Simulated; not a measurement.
# Ta4Te4Se4Ga, PBE: a self-consistent calculation at fixed positions

Program: an electronic-structure code (development build), plane waves with its own PAW datasets. The cell matches entry 4000751 of the Crystallography Open Database, at 0.997 times its volume per atom.

## Input

Lengths are in Å, energies in eV and positions fractional. Keys for the starting density, mixing and convergence are left out.

```yaml
crystal:
  lattice:
    - [0.0, 5.416187, 5.416187]
    - [5.416187, 0.0, 5.416187]
    - [5.416187, 5.416187, 0.0]
  atoms:
    - { symbol: Ta, position: [0.5985, 0.5985, 0.5985] }
    - { symbol: Ta, position: [0.2045, 0.5985, 0.5985] }
    - { symbol: Ta, position: [0.5985, 0.5985, 0.2045] }
    - { symbol: Ta, position: [0.5985, 0.2045, 0.5985] }
    - { symbol: Te, position: [0.86367, 0.86367, 0.86367] }
    - { symbol: Te, position: [0.40899, 0.86367, 0.86367] }
    - { symbol: Te, position: [0.86367, 0.86367, 0.40899] }
    - { symbol: Te, position: [0.86367, 0.40899, 0.86367] }
    - { symbol: Se, position: [0.36673, 0.36673, 0.36673] }
    - { symbol: Se, position: [0.89981, 0.36673, 0.36673] }
    - { symbol: Se, position: [0.36673, 0.36673, 0.89981] }
    - { symbol: Se, position: [0.36673, 0.89981, 0.36673] }
    - { symbol: Ga, position: [0.0, 0.0, 0.0] }
kpoints:
  mp_grid: { grid: [3, 3, 3], shift: [0.0, 0.0, 0.0] }
magnetization:
  spin_polarized: false
scf:
  occupations: { method: fermi_dirac }
  lower_state_search: "off"
hamiltonian:
  pseudopotentials: { kind: paw }
  xc: pbe
basis:
  ecutwfc: 420
```

## Result

- Free energy: -93315.7481 eV per cell, -7178.1345 eV per atom (its zero depends on the PAW datasets)
- Energy extrapolated to zero smearing: -93315.6344 eV per cell
- Valence electrons: 193
- k-points at the start of the run: 4
- Spin: not polarised

Electrons near each atom are the smooth valence density's integral over a sphere (radii in Å: Ta 1.40, Te 1.40, Se 1.40, Ga 1.40). The spheres may overlap, only waves up to 11 Å⁻¹ are summed, and the values aren't ionic charges.

| Atom | Electrons |
|---|---|
| Ta 1 | 11.26 |
| Ta 2 | 11.26 |
| Ta 3 | 11.26 |
| Ta 4 | 11.26 |
| Te 5 | 14.27 |
| Te 6 | 14.27 |
| Te 7 | 14.27 |
| Te 8 | 14.27 |
| Se 9 | 15.18 |
| Se 10 | 15.18 |
| Se 11 | 15.18 |
| Se 12 | 15.18 |
| Ga 13 | 12.21 |

Long-wave Fourier components of the smooth valence density, as its integral over the cell times exp(-iG·r), in electrons:

| h k l | d, Å | Re | Im |
|---|---|---|---|
| 0 0 1 | 6.254 | -13.6 | 8.67 |
| 0 1 0 | 6.254 | -13.6 | 8.67 |
| 1 0 0 | 6.254 | -13.6 | 8.67 |
| 1 1 1 | 6.254 | -13.6 | -8.67 |
| 0 1 1 | 5.416 | 11.5 | 0.00 |
| 1 0 1 | 5.416 | 11.5 | 0.00 |
| 1 1 0 | 5.416 | 11.5 | 0.00 |
| 0 1 -1 | 3.830 | 15.1 | 0.00 |
| 1 0 -1 | 3.830 | 15.1 | 0.00 |
| 1 1 2 | 3.830 | 15.1 | 0.00 |
| 1 2 1 | 3.830 | 15.1 | 0.00 |
| 1 -1 0 | 3.830 | 15.1 | 0.00 |
| 2 1 1 | 3.830 | 15.1 | 0.00 |
| 0 1 2 | 3.266 | 16.8 | 6.85 |

This state isn't known to be the ground state.
